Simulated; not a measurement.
# Sn3Zn11, r2SCAN: a self-consistent calculation at fixed positions

Program: an electronic-structure code (development build), plane waves with its own PAW datasets. The cell is a known structure type with other elements put in, then strained and with its atoms displaced. It was generated, and needn't be a real material.

## Input

Lengths are in Å, energies in eV and positions fractional. Keys for the starting density, mixing and convergence are left out.

```yaml
crystal:
  lattice:
    - [-2.23363, 6.658769, 4.793119]
    - [4.621327, 0.017977, 0.050508]
    - [2.286725, 6.26975, -4.191831]
  atoms:
    - { symbol: Sn, position: [0.001989, 0.011188, 0.00284] }
    - { symbol: Zn, position: [0.489471, 0.473079, 0.506003] }
    - { symbol: Sn, position: [0.289631, 0.96818, 0.29615] }
    - { symbol: Sn, position: [0.709189, 0.989641, 0.7163] }
    - { symbol: Zn, position: [0.414828, 0.294483, 0.84099] }
    - { symbol: Zn, position: [0.165484, 0.307337, 0.563988] }
    - { symbol: Zn, position: [0.589623, 0.714575, 0.147764] }
    - { symbol: Zn, position: [0.833225, 0.71792, 0.413582] }
    - { symbol: Zn, position: [0.690705, 0.317685, 0.992689] }
    - { symbol: Zn, position: [0.022157, 0.362921, 0.28437] }
    - { symbol: Zn, position: [0.309272, 0.632266, 0.016819] }
    - { symbol: Zn, position: [0.97427, 0.617065, 0.705993] }
    - { symbol: Zn, position: [0.68907, 0.193545, 0.319841] }
    - { symbol: Zn, position: [0.323809, 0.814752, 0.682652] }
kpoints:
  mp_grid: { grid: [3, 4, 3], shift: [0.0, 0.0, 0.0] }
magnetization:
  spin_polarized: false
scf:
  occupations: { method: fermi_dirac, width: 0.0275 }
  lower_state_search: "off"
hamiltonian:
  pseudopotentials: { kind: paw }
  xc: r2scan
basis:
  ecutwfc: 500
```

## Result

- Free energy: -54695.1595 eV per cell, -3906.7971 eV per atom (its zero depends on the PAW datasets)
- Energy extrapolated to zero smearing: -54695.1541 eV per cell
- Valence electrons: 174
- k-points at the start of the run: 19
- Spin: not polarised

Electrons near each atom are the smooth valence density's integral over a sphere (radii in Å: Sn 1.40, Zn 1.40). The spheres may overlap, only waves up to 11 Å⁻¹ are summed, and the values aren't ionic charges.

| Atom | Electrons |
|---|---|
| Sn 1 | 12.07 |
| Zn 2 | 11.31 |
| Sn 3 | 12.11 |
| Sn 4 | 12.11 |
| Zn 5 | 11.20 |
| Zn 6 | 11.15 |
| Zn 7 | 11.21 |
| Zn 8 | 11.12 |
| Zn 9 | 11.26 |
| Zn 10 | 11.16 |
| Zn 11 | 11.25 |
| Zn 12 | 11.11 |
| Zn 13 | 11.19 |
| Zn 14 | 11.15 |

Long-wave Fourier components of the smooth valence density, as its integral over the cell times exp(-iG·r), in electrons:

| h k l | d, Å | Re | Im |
|---|---|---|---|
| 1 0 0 | 7.720 | -7.94 | 0.01 |
| 0 0 1 | 7.085 | -4.45 | -1.26 |
| 1 0 1 | 6.444 | 3.28 | -0.54 |
| 1 0 -1 | 4.503 | -14.3 | 4.33 |
| 0 1 1 | 4.358 | 3.26 | -1.52 |
| 1 -1 0 | 4.340 | -1.01 | 4.46 |
| 0 1 0 | 4.147 | -6.58 | -1.85 |
| 1 -1 -1 | 4.075 | -4.29 | 2.13 |
| 2 0 1 | 4.023 | -9.86 | -0.02 |
| 2 0 0 | 3.860 | -7.06 | 2.00 |
| 1 0 2 | 3.747 | -11.8 | -1.68 |
| 1 1 1 | 3.566 | 1.47 | -3.27 |
| 0 0 2 | 3.542 | -3.56 | -0.59 |
| 2 -1 0 | 3.501 | 2.01 | 1.32 |

This state isn't known to be the ground state.
